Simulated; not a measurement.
# Pd3S7SeP2, PBE: a self-consistent calculation at fixed positions

Program: an electronic-structure code (development build), plane waves with its own PAW datasets. The cell is a crystal's, with a point defect. It was generated, and needn't be a real material.

## Input

Lengths are in Å, energies in eV and positions fractional. Keys for the starting density, mixing and convergence are left out.

```yaml
crystal:
  lattice:
    - [6.83513, 0.038172, 0.089731]
    - [-3.384507, 5.967052, -0.04341]
    - [0.095021, 0.001779, 7.533773]
  atoms:
    - { symbol: Pd, position: [0.47356, 0.009386, 0.965798] }
    - { symbol: Pd, position: [0.995005, 0.497001, 0.019998] }
    - { symbol: Pd, position: [0.526512, 0.522341, 0.005957] }
    - { symbol: S, position: [0.156327, 0.821938, 0.166252] }
    - { symbol: S, position: [0.19254, 0.346706, 0.161253] }
    - { symbol: S, position: [0.62815, 0.837883, 0.192205] }
    - { symbol: S, position: [0.789722, 0.181366, 0.827667] }
    - { symbol: S, position: [0.358893, 0.172397, 0.82863] }
    - { symbol: Se, position: [0.807922, 0.657008, 0.792422] }
    - { symbol: P, position: [0.296227, 0.60638, 0.296497] }
    - { symbol: P, position: [0.652475, 0.331811, 0.689431] }
    - { symbol: S, position: [0.347444, 0.674953, 0.565121] }
    - { symbol: S, position: [0.665285, 0.346834, 0.397067] }
kpoints:
  mp_grid: { grid: [3, 3, 3], shift: [0.5, 0.5, 0.5] }
magnetization:
  spin_polarized: false
scf:
  occupations: { method: fermi_dirac }
  lower_state_search: "off"
hamiltonian:
  pseudopotentials: { kind: paw }
  xc: pbe
basis:
  ecutwfc: 420
```

## Result

- Free energy: -34212.7497 eV per cell, -2631.7500 eV per atom (its zero depends on the PAW datasets)
- Energy extrapolated to zero smearing: -34212.7437 eV per cell
- Valence electrons: 122
- k-points at the start of the run: 14
- Spin: not polarised

Electrons near each atom are the smooth valence density's integral over a sphere (radii in Å: Pd 1.40, S 1.32, Se 1.40, P 1.39). The spheres may overlap, only waves up to 11 Å⁻¹ are summed, and the values aren't ionic charges.

| Atom | Electrons |
|---|---|
| Pd 1 | 17.96 |
| Pd 2 | 17.45 |
| Pd 3 | 17.55 |
| S 4 | 5.39 |
| S 5 | 5.81 |
| S 6 | 5.35 |
| S 7 | 5.76 |
| S 8 | 6.03 |
| Se 9 | 15.30 |
| P 10 | 5.47 |
| P 11 | 5.57 |
| S 12 | 5.27 |
| S 13 | 5.15 |

Long-wave Fourier components of the smooth valence density, as its integral over the cell times exp(-iG·r), in electrons:

| h k l | d, Å | Re | Im |
|---|---|---|---|
| 0 0 1 | 7.532 | 53.4 | 9.27 |
| 0 1 0 | 5.986 | -27.4 | 8.23 |
| 1 0 0 | 5.963 | -19.8 | 9.44 |
| 1 -1 0 | 5.906 | -14.9 | -12.7 |
| 1 0 1 | 4.728 | -25.1 | -0.68 |
| 1 -1 1 | 4.699 | 9.17 | -2.73 |
| 0 1 1 | 4.687 | -9.11 | 3.14 |
| 0 1 -1 | 4.686 | -10.4 | -0.18 |
| 1 0 -1 | 4.625 | 9.13 | 3.86 |
| 1 -1 -1 | 4.599 | -25.2 | -9.19 |
| 0 0 2 | 3.766 | 18.1 | 5.42 |
| 1 1 0 | 3.463 | -17.6 | -5.90 |
| 1 -2 0 | 3.429 | -16.6 | -6.48 |
| 2 -1 0 | 3.417 | 0.00 | 6.81 |

This state isn't known to be the ground state.
